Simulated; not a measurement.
# S4Cs2Na2, PBE with spin-orbit coupling: a self-consistent calculation at fixed positions

Program: an electronic-structure code (development build), plane waves with its own PAW datasets. The cell is a known structure type with other elements put in, at an estimated volume. It was generated, and needn't be a real material.

## Input

Lengths are in Å, energies in eV and positions fractional. Keys for the starting density, mixing and convergence are left out.

```yaml
crystal:
  lattice:
    - [1.872227, 3.24279, 0.0]
    - [-1.872227, 3.24279, 0.0]
    - [0.0, 0.0, 16.152544]
  atoms:
    - { symbol: S, position: [0.3333, 0.3334, 0.142] }
    - { symbol: S, position: [0.6666, 0.6667, 0.642] }
    - { symbol: S, position: [0.3333, 0.3334, 0.358] }
    - { symbol: S, position: [0.6667, 0.6667, 0.858] }
    - { symbol: Cs, position: [0.0, 0.0, 0.25] }
    - { symbol: Cs, position: [0.0, 0.0, 0.75] }
    - { symbol: Na, position: [0.0, 0.0, 0.0] }
    - { symbol: Na, position: [0.0, 0.0, 0.5] }
kpoints:
  mp_grid: { grid: [6, 6, 2], shift: [0.0, 0.0, 0.5] }
magnetization:
  noncollinear: true
  spin_orbit: true
scf:
  occupations: { method: gaussian, width: 0.1504 }
hamiltonian:
  pseudopotentials: { kind: paw_fr }
  xc: pbe
basis:
  ecutwfc: 420
```

## Result

- Free energy: -17928.1841 eV per cell, -2241.0230 eV per atom (its zero depends on the PAW datasets)
- Energy extrapolated to zero smearing: -17928.1268 eV per cell
- Valence electrons: 60
- k-points at the start of the run: 21
- Spin: spinor wavefunctions, with every site's spin moment under 0.01 μB

Electrons near each atom are the smooth valence density's integral over a sphere (radii in Å: S 1.32, Cs 1.40, Na 1.40). The spheres may overlap, only waves up to 11 Å⁻¹ are summed, and the values aren't ionic charges.

| Atom | Electrons |
|---|---|
| S 1 | 5.23 |
| S 2 | 5.23 |
| S 3 | 5.23 |
| S 4 | 5.23 |
| Cs 5 | 6.88 |
| Cs 6 | 6.88 |
| Na 7 | 8.17 |
| Na 8 | 8.17 |

Long-wave Fourier components of the smooth valence density, as its integral over the cell times exp(-iG·r), in electrons:

| h k l | d, Å | Re | Im |
|---|---|---|---|
| 0 0 2 | 8.076 | -2.95 | 0.00 |
| 0 0 4 | 4.038 | 9.81 | 0.00 |
| 0 1 0 | 3.243 | 14.5 | 0.00 |
| 1 0 0 | 3.243 | 14.5 | 0.00 |
| 1 1 0 | 3.243 | 14.5 | 0.00 |
| 0 1 1 | 3.179 | -7.85 | 0.00 |
| 0 1 -1 | 3.179 | 7.85 | 0.00 |
| 1 0 1 | 3.179 | -7.85 | 0.00 |
| 1 0 -1 | 3.179 | 7.85 | 0.00 |
| 1 1 1 | 3.179 | 7.85 | 0.00 |
| 1 1 -1 | 3.179 | -7.85 | 0.00 |
| 0 1 2 | 3.009 | 8.50 | 0.00 |
| 0 1 -2 | 3.009 | 8.50 | 0.00 |
| 1 1 2 | 3.009 | 8.50 | 0.00 |

This state isn't known to be the ground state.
